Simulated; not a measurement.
# P4Tl2Y2, a composed functional: a self-consistent calculation at fixed positions

Program: an electronic-structure code (development build), plane waves with its own PAW datasets. The cell is a known structure type with other elements put in, then strained and with its atoms displaced. It was generated, and needn't be a real material.

## Input

Lengths are in Å, energies in eV and positions fractional. Keys for the starting density, mixing and convergence are left out.

```yaml
crystal:
  lattice:
    - [2.763505, 2.803346, -0.011807]
    - [2.831202, -2.87032, -0.011262]
    - [0.042272, 0.000987, -9.872779]
  atoms:
    - { symbol: P, position: [0.211779, 0.219682, 0.0117] }
    - { symbol: P, position: [0.704042, 0.713265, 0.96406] }
    - { symbol: Tl, position: [0.191127, 0.284517, 0.50785] }
    - { symbol: Tl, position: [0.788996, 0.675131, 0.487618] }
    - { symbol: "Y", position: [0.227816, 0.723196, 0.736299] }
    - { symbol: "Y", position: [0.724601, 0.291324, 0.240133] }
    - { symbol: P, position: [0.253185, 0.691294, 0.319606] }
    - { symbol: P, position: [0.801251, 0.289828, 0.641397] }
kpoints:
  mp_grid: { grid: [3, 3, 1], shift: [0, 0, 0] }
magnetization:
  spin_polarized: false
scf:
  occupations: { method: fermi_dirac }
hamiltonian:
  pseudopotentials: { kind: paw }
  xc: { exchange: pbe, correlation: pbe, exx: { coeff: 0.077 } }
basis:
  ecutwfc: 420
```

## Result

The hybrid ran on the mesh above. Its free energy and density were then corrected to a 5×5×2 mesh, by adding the change that a PBE run showed between the two meshes.

- Free energy: -33601.2611 eV per cell, -4200.1576 eV per atom (its zero depends on the PAW datasets)
- Valence electrons: 68
- k-points at the start of the run: 5
- Spin: not polarised

Electrons near each atom are the smooth valence density's integral over a sphere (radii in Å: P 1.39, Tl 1.40, Y 1.40). The spheres may overlap, only waves up to 11 Å⁻¹ are summed, and the values aren't ionic charges.

| Atom | Electrons |
|---|---|
| P 1 | 4.12 |
| P 2 | 4.14 |
| Tl 3 | 12.42 |
| Tl 4 | 12.29 |
| Y 5 | 9.02 |
| Y 6 | 8.99 |
| P 7 | 4.86 |
| P 8 | 5.76 |

Long-wave Fourier components of the smooth valence density, as its integral over the cell times exp(-iG·r), in electrons:

| h k l | d, Å | Re | Im |
|---|---|---|---|
| 0 0 1 | 9.873 | -20.2 | -0.26 |
| 0 0 2 | 4.936 | 7.56 | -1.56 |
| 0 1 0 | 4.031 | -10.9 | -0.75 |
| 1 0 0 | 3.936 | 5.88 | 0.12 |
| 0 1 1 | 3.740 | -1.94 | 1.26 |
| 0 1 -1 | 3.724 | 14.5 | -0.72 |
| 1 0 1 | 3.664 | 2.91 | 2.53 |
| 1 0 -1 | 3.648 | -14.3 | -2.32 |
| 0 0 3 | 3.291 | -6.75 | 1.91 |
| 0 1 2 | 3.131 | -7.55 | -1.96 |
| 0 1 -2 | 3.114 | 3.98 | -1.37 |
| 1 0 2 | 3.087 | 4.42 | -0.12 |
| 1 0 -2 | 3.068 | 3.87 | 1.89 |
| 1 -1 0 | 2.836 | 0.85 | -1.64 |

This state isn't known to be the ground state.
